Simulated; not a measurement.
# Gd2Nb4, r2SCAN: a self-consistent calculation at fixed positions

Program: an electronic-structure code (development build), plane waves with its own PAW datasets. The cell is a known structure type with other elements put in, at an estimated volume. It was generated, and needn't be a real material.

## Input

Lengths are in Å, energies in eV and positions fractional. Keys for the starting density, mixing and convergence are left out.

```yaml
crystal:
  lattice:
    - [0.0, 3.983413, 3.983413]
    - [3.983413, 0.0, 3.983413]
    - [3.983413, 3.983413, 0.0]
  atoms:
    - { symbol: Gd, position: [0.0, 0.0, 0.0] }
    - { symbol: Gd, position: [0.25, 0.25, 0.25] }
    - { symbol: Nb, position: [0.625, 0.625, 0.625] }
    - { symbol: Nb, position: [0.125, 0.625, 0.625] }
    - { symbol: Nb, position: [0.625, 0.625, 0.125] }
    - { symbol: Nb, position: [0.625, 0.125, 0.625] }
kpoints:
  mp_grid: { grid: [4, 4, 4], shift: [0.0, 0.0, 0.0] }
magnetization:
  spin_polarized: false
scf:
  occupations: { method: fermi_dirac, width: 0.03 }
  lower_state_search: standard
hamiltonian:
  pseudopotentials: { kind: paw }
  xc: r2scan
basis:
  ecutwfc: 500
```

## Result

- Free energy: -36928.2805 eV per cell, -6154.7134 eV per atom (its zero depends on the PAW datasets)
- Energy extrapolated to zero smearing: -36928.2599 eV per cell
- Valence electrons: 88
- k-points at the start of the run: 36 (the crystal's symmetry wasn't imposed)
- Spin: not polarised

Electrons near each atom are the smooth valence density's integral over a sphere (radii in Å: Gd 1.40, Nb 1.40). The spheres may overlap, only waves up to 11 Å⁻¹ are summed, and the values aren't ionic charges.

| Atom | Electrons |
|---|---|
| Gd 1 | 15.97 |
| Gd 2 | 15.97 |
| Nb 3 | 11.55 |
| Nb 4 | 11.55 |
| Nb 5 | 11.55 |
| Nb 6 | 11.55 |

Long-wave Fourier components of the smooth valence density, as its integral over the cell times exp(-iG·r), in electrons:

| h k l | d, Å | Re | Im |
|---|---|---|---|
| 0 0 1 | 4.600 | 0.19 | -0.20 |
| 0 1 0 | 4.600 | 0.19 | -0.20 |
| 1 0 0 | 4.600 | 0.20 | -0.19 |
| 1 1 1 | 4.600 | 0.20 | 0.19 |
| 0 1 -1 | 2.817 | 19.9 | 0.00 |
| 1 0 -1 | 2.817 | 19.9 | -0.02 |
| 1 1 2 | 2.817 | 19.9 | 0.02 |
| 1 -1 0 | 2.817 | 19.9 | -0.02 |
| 1 2 1 | 2.817 | 19.9 | 0.02 |
| 2 1 1 | 2.817 | 19.9 | 0.00 |
| 0 1 2 | 2.402 | 15.6 | 15.6 |
| 0 2 1 | 2.402 | 15.6 | 15.6 |
| 1 0 2 | 2.402 | 15.6 | 15.6 |
| 1 1 -1 | 2.402 | 15.6 | -15.6 |

This state isn't known to be the ground state.
